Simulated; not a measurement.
# Ge2Zr2S2, PBE: a self-consistent calculation at fixed positions

Program: an electronic-structure code (development build), plane waves with its own PAW datasets. The cell is a known structure type with other elements put in, then strained and with its atoms displaced. It was generated, and needn't be a real material.

## Input

Lengths are in Å, energies in eV and positions fractional. Keys for the starting density, mixing and convergence are left out.

```yaml
crystal:
  lattice:
    - [3.534855, 0.001069, 0.044662]
    - [0.001069, 3.599646, 0.015197]
    - [0.098233, 0.033424, 8.026904]
  atoms:
    - { symbol: Ge, position: [0.987088, 0.9977, 0.004651] }
    - { symbol: Ge, position: [0.534481, 0.519926, 0.983681] }
    - { symbol: Zr, position: [0.022771, 0.459517, 0.28593] }
    - { symbol: Zr, position: [0.503833, 0.006147, 0.722919] }
    - { symbol: S, position: [0.991707, 0.492117, 0.619216] }
    - { symbol: S, position: [0.479349, 0.007372, 0.368864] }
kpoints:
  mp_grid: { grid: [5, 5, 3], shift: [0.5, 0.0, 0.0] }
magnetization:
  spin_polarized: false
scf:
  occupations: { method: fermi_dirac }
  lower_state_search: "off"
hamiltonian:
  pseudopotentials: { kind: paw }
  xc: pbe
basis:
  ecutwfc: 420
```

## Result

- Free energy: -18768.0597 eV per cell, -3128.0099 eV per atom (its zero depends on the PAW datasets)
- Energy extrapolated to zero smearing: -18768.0448 eV per cell
- Valence electrons: 64
- k-points at the start of the run: 38
- Spin: not polarised

Electrons near each atom are the smooth valence density's integral over a sphere (radii in Å: Ge 1.40, Zr 1.40, S 1.32). The spheres may overlap, only waves up to 11 Å⁻¹ are summed, and the values aren't ionic charges.

| Atom | Electrons |
|---|---|
| Ge 1 | 13.35 |
| Ge 2 | 13.36 |
| Zr 3 | 10.15 |
| Zr 4 | 10.10 |
| S 5 | 5.53 |
| S 6 | 5.58 |

Long-wave Fourier components of the smooth valence density, as its integral over the cell times exp(-iG·r), in electrons:

| h k l | d, Å | Re | Im |
|---|---|---|---|
| 0 0 1 | 8.025 | 14.5 | 0.80 |
| 0 0 2 | 4.012 | 7.63 | 2.43 |
| 0 1 0 | 3.600 | 0.32 | -0.96 |
| 1 0 0 | 3.534 | 0.15 | 2.01 |
| 0 1 1 | 3.295 | -0.90 | 9.02 |
| 0 1 -1 | 3.274 | 2.11 | -4.88 |
| 1 0 1 | 3.264 | -1.96 | -6.39 |
| 1 0 -1 | 3.205 | 1.39 | 12.9 |
| 0 1 2 | 2.691 | -0.18 | 0.73 |
| 1 0 2 | 2.685 | 1.38 | 0.51 |
| 0 0 3 | 2.675 | 26.1 | 1.81 |
| 0 1 -2 | 2.668 | -0.72 | 4.51 |
| 1 0 -2 | 2.620 | 0.51 | 5.73 |
| 1 1 0 | 2.522 | 3.83 | -2.66 |

This state isn't known to be the ground state.
